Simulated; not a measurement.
# CaPb, PBE: a self-consistent calculation at fixed positions

Program: an electronic-structure code (development build), plane waves with its own PAW datasets. The cell is a known structure type with other elements put in, at an estimated volume. It was generated, and needn't be a real material.

## Input

Lengths are in Å, energies in eV and positions fractional. Keys for the starting density, mixing and convergence are left out.

```yaml
crystal:
  lattice:
    - [3.736672, 0.0, 0.0]
    - [0.0, 3.736672, 0.0]
    - [0.0, 0.0, 3.736672]
  atoms:
    - { symbol: Ca, position: [0.0, 0.0, 0.0] }
    - { symbol: Pb, position: [0.5, 0.5, 0.5] }
kpoints:
  mp_grid: { grid: [5, 5, 5], shift: [0.0, 0.0, 0.0] }
magnetization:
  spin_polarized: false
scf:
  occupations: { method: fermi_dirac }
  lower_state_search: "off"
hamiltonian:
  pseudopotentials: { kind: paw }
  xc: pbe
basis:
  ecutwfc: 420
```

## Result

- Free energy: -13724.1103 eV per cell, -6862.0552 eV per atom (its zero depends on the PAW datasets)
- Energy extrapolated to zero smearing: -13724.1026 eV per cell
- Valence electrons: 24
- k-points at the start of the run: 10
- Spin: not polarised

Electrons near each atom are the smooth valence density's integral over a sphere (radii in Å: Ca 1.40, Pb 1.40). The spheres may overlap, only waves up to 11 Å⁻¹ are summed, and the values aren't ionic charges.

| Atom | Electrons |
|---|---|
| Ca 1 | 8.54 |
| Pb 2 | 12.16 |

Long-wave Fourier components of the smooth valence density, as the integral over the cell of the density times exp(-iG·r), in electrons:

| h k l | d, Å | Re | Im |
|---|---|---|---|
| 0 0 1 | 3.737 | -2.58 | 0.00 |
| 0 1 0 | 3.737 | -2.58 | 0.00 |
| 1 0 0 | 3.737 | -2.58 | 0.00 |
| 0 1 1 | 2.642 | 11.4 | 0.00 |
| 0 1 -1 | 2.642 | 11.4 | 0.00 |
| 1 0 1 | 2.642 | 11.4 | 0.00 |
| 1 0 -1 | 2.642 | 11.4 | 0.00 |
| 1 1 0 | 2.642 | 11.4 | 0.00 |
| 1 -1 0 | 2.642 | 11.4 | 0.00 |
| 1 1 1 | 2.157 | -0.72 | 0.00 |
| 1 1 -1 | 2.157 | -0.72 | 0.00 |
| 1 -1 1 | 2.157 | -0.72 | 0.00 |
| 1 -1 -1 | 2.157 | -0.72 | 0.00 |
| 0 0 2 | 1.868 | 6.94 | 0.00 |

This state isn't known to be the ground state.
